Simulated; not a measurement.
# Zr2Mo4, PBE0: a self-consistent calculation at fixed positions

Program: an electronic-structure code (development build), plane waves with its own PAW datasets. The cell is a known structure type with other elements put in, then strained and with its atoms displaced. It was generated, and needn't be a real material.

## Input

Lengths are in Å, energies in eV and positions fractional. Keys for the starting density, mixing and convergence are left out.

```yaml
crystal:
  lattice:
    - [-0.159408, 3.814037, 3.715944]
    - [3.650767, 0.005663, 3.550873]
    - [3.699098, 3.697297, -0.042668]
  atoms:
    - { symbol: Zr, position: [0.984399, 0.009408, 0.003324] }
    - { symbol: Zr, position: [0.233582, 0.31253, 0.236398] }
    - { symbol: Mo, position: [0.62015, 0.64865, 0.614112] }
    - { symbol: Mo, position: [0.147875, 0.664434, 0.54335] }
    - { symbol: Mo, position: [0.596184, 0.568233, 0.140198] }
    - { symbol: Mo, position: [0.61392, 0.136001, 0.645869] }
kpoints:
  mp_grid: { grid: [2, 3, 3], shift: [0, 0, 0] }
magnetization:
  spin_polarized: false
scf:
  occupations: { method: fermi_dirac }
hamiltonian:
  pseudopotentials: { kind: paw }
  xc: pbe0
basis:
  ecutwfc: 420
```

## Result

The hybrid ran on the mesh above. Its free energy and density were then corrected to a 4×4×4 mesh, by adding the change that a PBE run showed between the two meshes.

- Free energy: -28199.6258 eV per cell, -4699.9376 eV per atom (its zero depends on the PAW datasets)
- Valence electrons: 80
- k-points at the start of the run: 10
- Spin: not polarised

Electrons near each atom are the smooth valence density's integral over a sphere (radii in Å: Zr 1.40, Mo 1.40). The spheres may overlap, only waves up to 11 Å⁻¹ are summed, and the values aren't ionic charges.

| Atom | Electrons |
|---|---|
| Zr 1 | 10.11 |
| Zr 2 | 10.24 |
| Mo 3 | 13.06 |
| Mo 4 | 13.09 |
| Mo 5 | 13.30 |
| Mo 6 | 13.04 |

Long-wave Fourier components of the smooth valence density, as its integral over the cell times exp(-iG·r), in electrons:

| h k l | d, Å | Re | Im |
|---|---|---|---|
| 1 0 0 | 4.465 | -8.70 | 4.05 |
| 0 0 1 | 4.284 | -8.48 | 1.33 |
| 1 1 1 | 4.218 | -0.38 | -8.90 |
| 0 1 0 | 4.206 | -8.89 | 5.47 |
| 1 0 1 | 3.750 | -3.82 | -1.41 |
| 0 1 1 | 3.749 | 1.48 | 1.54 |
| 1 1 0 | 3.649 | 7.56 | 3.01 |
| 1 0 -1 | 2.690 | 11.7 | 4.05 |
| 1 -1 0 | 2.690 | 9.48 | 1.65 |
| 2 1 1 | 2.658 | 8.72 | 3.89 |
| 1 1 2 | 2.615 | 8.64 | -0.67 |
| 0 1 -1 | 2.575 | 7.74 | -11.4 |
| 1 2 1 | 2.546 | 6.85 | 3.41 |
| 1 -1 -1 | 2.316 | 11.0 | 10.6 |

This state isn't known to be the ground state.
